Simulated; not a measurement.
# O4Co3, RPBE with spin-orbit coupling: a self-consistent calculation at fixed positions

Program: an electronic-structure code (development build), plane waves with its own PAW datasets. The cell is a known structure type with other elements put in, at an estimated volume. It was generated, and needn't be a real material.

## Input

Lengths are in Å, energies in eV and positions fractional. Keys for the starting density, mixing and convergence are left out.

```yaml
crystal:
  lattice:
    - [-2.89176, 2.89176, 2.89176]
    - [2.89176, -2.89176, 2.89176]
    - [2.89176, 2.89176, -2.89176]
  atoms:
    - { symbol: O, position: [0.5, 0.5, 0.5] }
    - { symbol: O, position: [0.0, 0.0, 0.5] }
    - { symbol: O, position: [0.5, 0.0, 0.0] }
    - { symbol: O, position: [0.0, 0.5, 0.0] }
    - { symbol: Co, position: [0.0, 0.5, 0.5], spin: 3, spin_axis: [0.57735, 0.57735, -0.57735] }
    - { symbol: Co, position: [0.5, 0.0, 0.5], spin: 3, spin_axis: [0.57735, 0.57735, -0.57735] }
    - { symbol: Co, position: [0.5, 0.5, 0.0], spin: 3, spin_axis: [0.57735, 0.57735, -0.57735] }
kpoints:
  mp_grid: { grid: [5, 5, 5], shift: [0.5, 0.5, 0.5] }
magnetization:
  noncollinear: true
  spin_orbit: true
scf:
  occupations: { method: fermi_dirac }
hamiltonian:
  pseudopotentials: { kind: paw_fr }
  xc: rpbe
total_charge: 1
basis:
  ecutwfc: 420
```

## Result

- Free energy: -17664.8765 eV per cell, -2523.5538 eV per atom (its zero depends on the PAW datasets)
- Energy extrapolated to zero smearing: -17664.7426 eV per cell
- Valence electrons: 74
- k-points at the start of the run: 19
- Spin: spinor wavefunctions
- Total spin moment of the cell: about (6.9, 6.9, -6.9) μB

Electrons near each atom are the smooth valence density's integral over a sphere (radii in Å: O 0.95, Co 1.39). The spheres may overlap, only waves up to 11 Å⁻¹ are summed, and the values aren't ionic charges. The spin moments are the program's own, under a smooth weight round each atom that overlaps its neighbours', so an atom can show some of a neighbour's spin and they needn't add up to the total.

| Atom | Electrons | Spin moment (x, y, z), μB |
|---|---|---|
| O 1 | 5.27 | 0.52, 0.52, -0.52 |
| O 2 | 5.27 | 0.52, 0.52, -0.52 |
| O 3 | 5.27 | 0.52, 0.52, -0.52 |
| O 4 | 5.27 | 0.52, 0.52, -0.52 |
| Co 5 | 15.44 | 1.55, 1.55, -1.55 |
| Co 6 | 15.44 | 1.55, 1.55, -1.55 |
| Co 7 | 15.44 | 1.55, 1.55, -1.55 |

Long-wave Fourier components of the smooth valence density, as its integral over the cell times exp(-iG·r), in electrons:

| h k l | d, Å | Re | Im |
|---|---|---|---|
| 0 0 1 | 4.090 | -13.9 | 0.00 |
| 0 1 0 | 4.090 | -13.9 | 0.00 |
| 0 1 -1 | 4.090 | -13.9 | 0.00 |
| 1 0 0 | 4.090 | -13.9 | 0.00 |
| 1 0 -1 | 4.090 | -13.9 | 0.00 |
| 1 -1 0 | 4.090 | -13.9 | 0.00 |
| 1 1 -1 | 2.892 | 19.3 | 0.00 |
| 1 -1 1 | 2.892 | 19.3 | 0.00 |
| 1 -1 -1 | 2.892 | 19.3 | 0.00 |
| 0 1 1 | 2.361 | -10.7 | 0.00 |
| 0 1 -2 | 2.361 | -10.7 | 0.00 |
| 0 2 -1 | 2.361 | -10.7 | 0.00 |
| 1 0 1 | 2.361 | -10.7 | 0.00 |
| 1 0 -2 | 2.361 | -10.7 | 0.00 |

This state isn't known to be the ground state.
